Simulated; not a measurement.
# NiF6Ba, BLYP: a self-consistent calculation at fixed positions

Program: an electronic-structure code (development build), plane waves with its own PAW datasets. The cell is a known structure type with other elements put in, then strained and with its atoms displaced. It was generated, and needn't be a real material.

## Input

Lengths are in Å, energies in eV and positions fractional. Keys for the starting density, mixing and convergence are left out.

```yaml
crystal:
  lattice:
    - [4.998405, -0.088209, -0.041487]
    - [-0.712253, 4.877415, 0.093055]
    - [-0.652974, -0.597118, 4.890515]
  atoms:
    - { symbol: Ni, position: [0.996763, 0.000385, 0.000636] }
    - { symbol: F, position: [0.710542, 0.792134, 0.106283] }
    - { symbol: F, position: [0.092331, 0.7175, 0.792566] }
    - { symbol: F, position: [0.780554, 0.102518, 0.710212] }
    - { symbol: F, position: [0.274303, 0.218008, 0.889701] }
    - { symbol: F, position: [0.90171, 0.282211, 0.20897] }
    - { symbol: F, position: [0.210803, 0.903071, 0.27728] }
    - { symbol: Ba, position: [0.502267, 0.507666, 0.499762] }
kpoints:
  mp_grid: { grid: [4, 4, 4], shift: [0.5, 0.5, 0.0] }
magnetization:
  spin_polarized: false
scf:
  occupations: { method: gaussian, width: 0.0478 }
  lower_state_search: "off"
hamiltonian:
  pseudopotentials: { kind: paw }
  xc: blyp
basis:
  ecutwfc: 420
```

## Result

- Free energy: -16684.8418 eV per cell, -2085.6052 eV per atom (its zero depends on the PAW datasets)
- Energy extrapolated to zero smearing: -16684.8418 eV per cell
- Valence electrons: 70
- k-points at the start of the run: 32
- Spin: not polarised

Electrons near each atom are the smooth valence density's integral over a sphere (radii in Å: Ni 1.38, F 0.96, Ba 1.40). The spheres may overlap, only waves up to 11 Å⁻¹ are summed, and the values aren't ionic charges.

| Atom | Electrons |
|---|---|
| Ni 1 | 19.39 |
| F 2 | 6.69 |
| F 3 | 6.66 |
| F 4 | 6.67 |
| F 5 | 6.69 |
| F 6 | 6.66 |
| F 7 | 6.69 |
| Ba 8 | 7.25 |

Long-wave Fourier components of the smooth valence density, as its integral over the cell times exp(-iG·r), in electrons:

| h k l | d, Å | Re | Im |
|---|---|---|---|
| 0 0 1 | 4.895 | 20.1 | -0.05 |
| 1 0 0 | 4.875 | 20.3 | 0.57 |
| 0 1 0 | 4.838 | 20.2 | -0.03 |
| 1 -1 0 | 3.782 | 16.7 | 1.00 |
| 1 0 -1 | 3.753 | 16.8 | -0.28 |
| 0 1 -1 | 3.639 | 15.4 | 0.58 |
| 0 1 1 | 3.272 | 19.9 | -0.29 |
| 1 0 1 | 3.217 | 19.9 | -0.15 |
| 1 1 0 | 3.167 | 18.7 | 0.00 |
| 1 -1 -1 | 3.046 | 15.9 | 0.41 |
| 1 -1 1 | 2.942 | 16.6 | 0.40 |
| 1 1 -1 | 2.891 | 17.0 | 0.57 |
| 1 1 1 | 2.475 | -13.1 | -0.40 |
| 0 0 2 | 2.447 | -0.91 | -0.66 |

This state isn't known to be the ground state.
